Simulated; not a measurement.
# Nd2Si2Ru2, a composed functional: a self-consistent calculation at fixed positions

Program: an electronic-structure code (development build), plane waves with its own PAW datasets. The cell matches entry 1536462 of the Crystallography Open Database, at 0.996 times its volume per atom.

## Input

Lengths are in Å, energies in eV and positions fractional. Keys for the starting density, mixing and convergence are left out.

```yaml
crystal:
  lattice:
    - [4.191379, 0.0, 0.0]
    - [0.0, 4.191379, 0.0]
    - [0.0, 0.0, 6.797884]
  atoms:
    - { symbol: Nd, position: [0.25, 0.25, 0.679], spin: 2.1 }
    - { symbol: Nd, position: [0.75, 0.75, 0.321], spin: 2.1 }
    - { symbol: Si, position: [0.25, 0.25, 0.175] }
    - { symbol: Si, position: [0.75, 0.75, 0.825] }
    - { symbol: Ru, position: [0.75, 0.25, 0.0], spin: 1.4 }
    - { symbol: Ru, position: [0.25, 0.75, 0.0], spin: 1.4 }
  symmetry: { detect: false, time_reversal: true }
kpoints:
  mp_grid: { grid: [3, 3, 2], shift: [0, 0, 0] }
magnetization:
  spin_polarized: true
scf:
  occupations: { method: fermi_dirac, width: 0.1249 }
hamiltonian:
  pseudopotentials: { kind: paw }
  xc: { exchange: pbesol, correlation: pbesol, exx: { coeff: 0.389 } }
basis:
  ecutwfc: 420
```

## Result

The hybrid ran on the mesh above. Its free energy and density were then corrected to a 4×4×3 mesh, by adding the change that a PBEsol run showed between the two meshes.

- Free energy: -27515.0584 eV per cell, -4585.8431 eV per atom (its zero depends on the PAW datasets)
- Valence electrons: 68
- k-points at the start of the run: 10
- Spin: collinear
- Total spin moment of the cell: about 7.2 μB

Electrons near each atom are the smooth valence density's integral over a sphere (radii in Å: Nd 1.40, Si 1.40, Ru 1.40). The spheres may overlap, only waves up to 11 Å⁻¹ are summed, and the values aren't ionic charges. The spin moments are the program's own, from other spheres that don't overlap.

| Atom | Electrons | Spin moment, μB |
|---|---|---|
| Nd 1 | 11.48 | 3.16 |
| Nd 2 | 11.48 | 3.16 |
| Si 3 | 3.84 | 0.01 |
| Si 4 | 3.84 | 0.01 |
| Ru 5 | 15.57 | 0.02 |
| Ru 6 | 15.57 | 0.02 |

Long-wave Fourier components of the smooth valence density, as its integral over the cell times exp(-iG·r), in electrons:

| h k l | d, Å | Re | Im |
|---|---|---|---|
| 0 0 1 | 6.798 | 21.8 | 0.00 |
| 0 1 1 | 3.568 | 11.3 | 0.00 |
| 0 1 -1 | 3.568 | -11.3 | 0.00 |
| 1 0 1 | 3.568 | 11.2 | 0.00 |
| 1 0 -1 | 3.568 | -11.2 | 0.00 |
| 0 0 2 | 3.399 | 10.1 | 0.00 |
| 1 1 0 | 2.964 | 4.32 | 0.00 |
| 1 -1 0 | 2.964 | -4.32 | 0.00 |
| 1 1 1 | 2.717 | 21.8 | 0.00 |
| 1 1 -1 | 2.717 | 21.8 | 0.00 |
| 1 -1 1 | 2.717 | -21.8 | 0.00 |
| 1 -1 -1 | 2.717 | -21.8 | 0.00 |
| 0 1 2 | 2.640 | -9.38 | 0.00 |
| 0 1 -2 | 2.640 | 9.38 | 0.00 |

This state isn't known to be the ground state. An open f shell has many self-consistent states, and a run often ends in a higher one.
